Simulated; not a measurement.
# Ca8Au8Pb4, r2SCAN: a self-consistent calculation at fixed positions

Program: an electronic-structure code (development build), plane waves with its own PAW datasets. The cell is a slab in vacuum. It was generated, and needn't be a real material.

## Input

Lengths are in Å, energies in eV and positions fractional. Keys for the starting density, mixing and convergence are left out.

```yaml
crystal:
  lattice:
    - [7.895965, 0.0, 0.0]
    - [0.011234, 3.68954, 0.0]
    - [0.0, 0.0, 31.05262466]
  atoms:
    - { symbol: Ca, position: [0.678699, 0.575122, 0.40721494] }
    - { symbol: Ca, position: [0.695813, 0.549223, 0.65165666] }
    - { symbol: Ca, position: [0.148566, 0.482963, 0.43906336] }
    - { symbol: Ca, position: [0.17914, 0.475961, 0.68378163] }
    - { symbol: Ca, position: [0.320853, 0.446928, 0.32059932] }
    - { symbol: Ca, position: [0.326118, 0.548074, 0.5749167] }
    - { symbol: Ca, position: [0.843231, 0.518287, 0.27770407] }
    - { symbol: Ca, position: [0.81506, 0.466704, 0.52188965] }
    - { symbol: Au, position: [0.119512, 0.052924, 0.27372888] }
    - { symbol: Au, position: [0.118059, 0.939587, 0.51357279] }
    - { symbol: Au, position: [0.614693, 0.001591, 0.33656811] }
    - { symbol: Au, position: [0.584629, 0.990181, 0.57604557] }
    - { symbol: Au, position: [0.842198, 0.954826, 0.45656979] }
    - { symbol: Au, position: [0.905238, 0.962684, 0.6912152] }
    - { symbol: Au, position: [0.354574, 0.928612, 0.39010217] }
    - { symbol: Au, position: [0.378036, 0.021624, 0.62972243] }
    - { symbol: Pb, position: [0.997379, 0.88863, 0.3630397] }
    - { symbol: Pb, position: [0.044125, 0.930091, 0.60243026] }
    - { symbol: Pb, position: [0.510145, 0.039297, 0.48387329] }
    - { symbol: Pb, position: [0.501049, 0.926951, 0.72627113] }
kpoints:
  mp_grid: { grid: [3, 5, 1], shift: [0.0, 0.5, 0.0] }
magnetization:
  spin_polarized: false
scf:
  occupations: { method: cold, width: 0.0161 }
  lower_state_search: "off"
hamiltonian:
  pseudopotentials: { kind: paw }
  xc: r2scan
efield:
  axis: 3
  dipole_correction: true
basis:
  ecutwfc: 500
```

## Result

- Free energy: -167570.6886 eV per cell, -8378.5344 eV per atom (its zero depends on the PAW datasets)
- Energy extrapolated to zero smearing: -167570.6889 eV per cell
- Valence electrons: 288
- k-points at the start of the run: 8
- Spin: not polarised

Electrons near each atom are the smooth valence density's integral over a sphere (radii in Å: Ca 1.40, Au 1.40, Pb 1.40). The spheres may overlap, only waves up to 11 Å⁻¹ are summed, and the values aren't ionic charges.

| Atom | Electrons |
|---|---|
| Ca 1 | 8.75 |
| Ca 2 | 8.58 |
| Ca 3 | 8.57 |
| Ca 4 | 8.53 |
| Ca 5 | 8.61 |
| Ca 6 | 8.95 |
| Ca 7 | 8.43 |
| Ca 8 | 8.60 |
| Au 9 | 17.94 |
| Au 10 | 17.98 |
| Au 11 | 17.96 |
| Au 12 | 18.21 |
| Au 13 | 18.15 |
| Au 14 | 17.95 |
| Au 15 | 18.04 |
| Au 16 | 18.34 |
| Pb 17 | 12.16 |
| Pb 18 | 12.22 |
| Pb 19 | 12.14 |
| Pb 20 | 12.00 |

Long-wave Fourier components of the smooth valence density, as its integral over the cell times exp(-iG·r), in electrons:

| h k l | d, Å | Re | Im |
|---|---|---|---|
| 0 0 1 | 31.053 | -189 | -5.05 |
| 0 0 2 | 15.526 | 10.2 | -0.73 |
| 0 0 3 | 10.351 | 60.7 | 6.89 |
| 1 0 0 | 7.896 | 0.55 | -6.56 |
| 0 0 4 | 7.763 | -13.3 | -1.44 |
| 1 0 1 | 7.652 | 0.35 | -11.4 |
| 1 0 -1 | 7.652 | 7.31 | 15.9 |
| 1 0 2 | 7.038 | -10.6 | 7.24 |
| 1 0 -2 | 7.038 | 0.43 | 1.93 |
| 1 0 3 | 6.278 | 5.40 | -1.97 |
| 1 0 -3 | 6.278 | -27.1 | -12.7 |
| 0 0 5 | 6.210 | -27.3 | -6.29 |
| 1 0 4 | 5.536 | 19.4 | 24.8 |
| 1 0 -4 | 5.536 | 43.9 | -5.61 |

This state isn't known to be the ground state.
